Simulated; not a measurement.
# Ge2P4Zn2, r2SCAN: a self-consistent calculation at fixed positions

Program: an electronic-structure code (development build), plane waves with its own PAW datasets. The cell is a crystal's, with a point defect. It was generated, and needn't be a real material.

## Input

Lengths are in Å, energies in eV and positions fractional. Keys for the starting density, mixing and convergence are left out.

```yaml
crystal:
  lattice:
    - [-0.002168, 5.51936, -0.005733]
    - [5.51976, -0.002168, -0.007878]
    - [2.766558, 2.764245, -5.457728]
  atoms:
    - { symbol: Ge, position: [0.531599, 0.509874, 0.974031] }
    - { symbol: Ge, position: [0.243215, 0.71479, 0.531159] }
    - { symbol: P, position: [0.004612, 0.043948, 0.030363] }
    - { symbol: Zn, position: [0.727215, 0.244608, 0.502635] }
    - { symbol: Zn, position: [0.360995, 0.402018, 0.738382] }
    - { symbol: P, position: [0.634131, 0.098997, 0.263975] }
    - { symbol: P, position: [0.863707, 0.851537, 0.762217] }
    - { symbol: P, position: [0.123988, 0.649393, 0.248446] }
kpoints:
  mp_grid: { grid: [4, 4, 4], shift: [0.5, 0.5, 0.5] }
magnetization:
  spin_polarized: false
scf:
  occupations: { method: fermi_dirac }
  lower_state_search: "off"
hamiltonian:
  pseudopotentials: { kind: paw }
  xc: r2scan
basis:
  ecutwfc: 500
```

## Result

- Free energy: -18291.7521 eV per cell, -2286.4690 eV per atom (its zero depends on the PAW datasets)
- Energy extrapolated to zero smearing: -18291.7163 eV per cell
- Valence electrons: 72
- k-points at the start of the run: 32
- Spin: not polarised

Electrons near each atom are the smooth valence density's integral over a sphere (radii in Å: Ge 1.40, P 1.39, Zn 1.40). The spheres may overlap, only waves up to 11 Å⁻¹ are summed, and the values aren't ionic charges.

| Atom | Electrons |
|---|---|
| Ge 1 | 13.12 |
| Ge 2 | 13.36 |
| P 3 | 4.62 |
| Zn 4 | 11.38 |
| Zn 5 | 11.96 |
| P 6 | 4.74 |
| P 7 | 4.63 |
| P 8 | 4.45 |

Long-wave Fourier components of the smooth valence density, as its integral over the cell times exp(-iG·r), in electrons:

| h k l | d, Å | Re | Im |
|---|---|---|---|
| 0 0 1 | 5.451 | -7.75 | 10.9 |
| 0 1 1 | 4.930 | -4.15 | -10.6 |
| 1 0 1 | 4.928 | 0.88 | -2.90 |
| 1 0 0 | 4.920 | -13.6 | -4.59 |
| 0 1 0 | 4.919 | -16.6 | -1.39 |
| 1 -1 0 | 3.905 | -0.16 | 2.47 |
| 1 1 1 | 3.901 | -14.1 | -5.21 |
| 1 1 2 | 3.178 | 30.2 | -15.1 |
| 1 -1 -1 | 3.175 | 31.5 | -15.3 |
| 1 -1 1 | 3.173 | 27.5 | 11.6 |
| 1 1 0 | 3.167 | 29.9 | 15.6 |
| 0 1 2 | 3.039 | -1.67 | 1.92 |
| 1 0 2 | 3.038 | -9.62 | 3.18 |
| 1 0 -1 | 3.032 | -12.9 | 9.58 |

This state isn't known to be the ground state.
